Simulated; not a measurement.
# La2Ni2AlC, r2SCAN: a self-consistent calculation at fixed positions

Program: an electronic-structure code (development build), plane waves with its own PAW datasets. The cell is a known structure type with other elements put in, then strained and with its atoms displaced. It was generated, and needn't be a real material.

## Input

Lengths are in Å, energies in eV and positions fractional. Keys for the starting density, mixing and convergence are left out.

```yaml
crystal:
  lattice:
    - [-2.130987, 3.164308, 4.638493]
    - [4.283449, 0.010146, 0.003058]
    - [2.145817, 3.149389, -4.62163]
  atoms:
    - { symbol: La, position: [0.172604, 0.703746, 0.826213] }
    - { symbol: La, position: [0.813831, 0.26711, 0.18858] }
    - { symbol: Ni, position: [0.253875, 0.978172, 0.301064] }
    - { symbol: Ni, position: [0.667483, 0.003459, 0.699058] }
    - { symbol: Al, position: [0.496297, 0.51495, 0.518223] }
    - { symbol: C, position: [0.99592, 0.998934, 0.972431] }
kpoints:
  mp_grid: { grid: [4, 5, 4], shift: [0.0, 0.0, 0.0] }
magnetization:
  spin_polarized: false
scf:
  occupations: { method: fermi_dirac }
  lower_state_search: "off"
hamiltonian:
  pseudopotentials: { kind: paw }
  xc: r2scan
basis:
  ecutwfc: 500
```

## Result

- Free energy: -25014.0208 eV per cell, -4169.0035 eV per atom (its zero depends on the PAW datasets)
- Energy extrapolated to zero smearing: -25013.9451 eV per cell
- Valence electrons: 65
- k-points at the start of the run: 42
- Spin: not polarised

Electrons near each atom are the smooth valence density's integral over a sphere (radii in Å: La 1.40, Ni 1.38, Al 1.40, C 1.06). The spheres may overlap, only waves up to 11 Å⁻¹ are summed, and the values aren't ionic charges.

| Atom | Electrons |
|---|---|
| La 1 | 8.24 |
| La 2 | 8.16 |
| Ni 3 | 17.89 |
| Ni 4 | 17.91 |
| Al 5 | 2.15 |
| C 6 | 3.77 |

Long-wave Fourier components of the smooth valence density, as its integral over the cell times exp(-iG·r), in electrons:

| h k l | d, Å | Re | Im |
|---|---|---|---|
| 1 0 0 | 5.230 | -0.40 | -1.86 |
| 0 0 1 | 5.204 | -2.42 | 0.56 |
| 1 0 -1 | 4.631 | 27.0 | 6.74 |
| 0 1 0 | 3.890 | 29.7 | 1.75 |
| 1 -1 -1 | 3.886 | 24.4 | 5.07 |
| 0 1 1 | 3.552 | -13.3 | -0.55 |
| 1 -1 0 | 3.537 | -16.1 | -1.27 |
| 1 0 1 | 3.157 | -10.6 | -5.28 |
| 1 1 0 | 2.825 | 3.44 | -0.70 |
| 2 -1 -1 | 2.813 | -1.50 | -3.42 |
| 1 -1 -2 | 2.813 | -1.85 | -1.91 |
| 0 1 -1 | 2.808 | -2.06 | -0.21 |
| 2 0 -1 | 2.780 | -9.89 | -3.96 |
| 1 0 -2 | 2.768 | -14.0 | -3.96 |

This state isn't known to be the ground state.
